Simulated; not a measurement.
# Ag2, LDA: a self-consistent calculation at fixed positions

Program: an electronic-structure code (development build), plane waves with its own PAW datasets. The cell matches entry 1509145 of the Crystallography Open Database, at 1.036 times its volume per atom.

## Input

Lengths are in Å, energies in eV and positions fractional. Keys for the starting density, mixing and convergence are left out.

```yaml
crystal:
  lattice:
    - [2.96451578, 0.0, 0.0]
    - [-1.48225789, 2.56734149, 0.0]
    - [0.0, 0.0, 4.84642681]
  atoms:
    - { symbol: Ag, position: [0.3333, 0.6667, 0.25] }
    - { symbol: Ag, position: [0.6666, 0.3333, 0.75] }
kpoints:
  mp_grid: { grid: [7, 7, 4], shift: [0.0, 0.0, 0.0] }
magnetization:
  spin_polarized: false
scf:
  occupations: { method: fermi_dirac }
  lower_state_search: "off"
hamiltonian:
  pseudopotentials: { kind: paw }
  xc: lda
basis:
  ecutwfc: 420
```

## Result

- Free energy: -14916.1025 eV per cell, -7458.0513 eV per atom (its zero depends on the PAW datasets)
- Energy extrapolated to zero smearing: -14916.0932 eV per cell
- Valence electrons: 38
- k-points at the start of the run: 48
- Spin: not polarised

Electrons near each atom are the smooth valence density's integral over a sphere (radii in Å: Ag 1.40). The spheres may overlap, only waves up to 11 Å⁻¹ are summed, and the values aren't ionic charges.

| Atom | Electrons |
|---|---|
| Ag 1 | 18.01 |
| Ag 2 | 18.01 |

Long-wave Fourier components of the smooth valence density, as its integral over the cell times exp(-iG·r), in electrons:

| h k l | d, Å | Re | Im |
|---|---|---|---|
| 1 0 0 | 2.567 | -11.1 | 0.00 |
| 1 -1 0 | 2.567 | -11.1 | 0.00 |
| 0 1 0 | 2.567 | -11.1 | 0.00 |
| 0 0 2 | 2.423 | -20.9 | 0.00 |
| 1 0 1 | 2.269 | -16.9 | -0.01 |
| 1 0 -1 | 2.269 | 16.9 | 0.01 |
| 1 -1 1 | 2.269 | 16.9 | 0.01 |
| 1 -1 -1 | 2.269 | -16.9 | -0.01 |
| 0 1 1 | 2.269 | 16.9 | 0.00 |
| 0 1 -1 | 2.269 | -16.9 | 0.00 |
| 1 0 2 | 1.762 | 6.90 | 0.00 |
| 1 0 -2 | 1.762 | 6.90 | 0.00 |
| 1 -1 2 | 1.762 | 6.90 | 0.00 |
| 1 -1 -2 | 1.762 | 6.90 | 0.00 |

This state isn't known to be the ground state.
